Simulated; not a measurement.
# Ag2Cl2, r2SCAN: a self-consistent calculation at fixed positions

Program: an electronic-structure code (development build), plane waves with its own PAW datasets. The cell is a known structure type with other elements put in, at an estimated volume. It was generated, and needn't be a real material.

## Input

Lengths are in Å, energies in eV and positions fractional. Keys for the starting density, mixing and convergence are left out.

```yaml
crystal:
  lattice:
    - [0.0, 4.231233, 0.0]
    - [4.231233, 0.0, 0.0]
    - [2.115616, 2.115616, -5.154153]
  atoms:
    - { symbol: Ag, position: [0.116, 0.116, 0.768] }
    - { symbol: Ag, position: [0.884, 0.884, 0.232] }
    - { symbol: Cl, position: [0.347, 0.347, 0.306] }
    - { symbol: Cl, position: [0.653, 0.653, 0.694] }
kpoints:
  mp_grid: { grid: [5, 5, 4], shift: [0.5, 0.5, 0.0] }
magnetization:
  spin_polarized: false
scf:
  occupations: { method: fermi_dirac, width: 0.0932 }
  lower_state_search: "off"
hamiltonian:
  pseudopotentials: { kind: paw }
  xc: r2scan
basis:
  ecutwfc: 500
```

## Result

- Free energy: -17375.8547 eV per cell, -4343.9637 eV per atom (its zero depends on the PAW datasets)
- Energy extrapolated to zero smearing: -17375.8512 eV per cell
- Valence electrons: 52
- k-points at the start of the run: 33
- Spin: not polarised

Electrons near each atom are the smooth valence density's integral over a sphere (radii in Å: Ag 1.40, Cl 1.28). The spheres may overlap, only waves up to 11 Å⁻¹ are summed, and the values aren't ionic charges.

| Atom | Electrons |
|---|---|
| Ag 1 | 18.00 |
| Ag 2 | 18.00 |
| Cl 3 | 6.22 |
| Cl 4 | 6.22 |

Long-wave Fourier components of the smooth valence density, as its integral over the cell times exp(-iG·r), in electrons:

| h k l | d, Å | Re | Im |
|---|---|---|---|
| 0 0 1 | 5.154 | -0.20 | 0.00 |
| 0 1 0 | 3.914 | 16.6 | 0.00 |
| 0 1 1 | 3.914 | 16.6 | 0.00 |
| 1 0 0 | 3.914 | 16.6 | 0.00 |
| 1 0 1 | 3.914 | 16.6 | 0.00 |
| 1 1 1 | 2.992 | 32.3 | 0.00 |
| 1 -1 0 | 2.992 | 32.3 | 0.00 |
| 0 1 2 | 2.667 | -7.71 | 0.00 |
| 1 0 2 | 2.667 | -7.71 | 0.00 |
| 0 1 -1 | 2.667 | -7.71 | 0.00 |
| 1 0 -1 | 2.667 | -7.71 | 0.00 |
| 1 1 2 | 2.588 | 0.71 | 0.00 |
| 1 1 0 | 2.588 | 0.71 | 0.00 |
| 1 -1 1 | 2.588 | 0.71 | 0.00 |

This state isn't known to be the ground state.
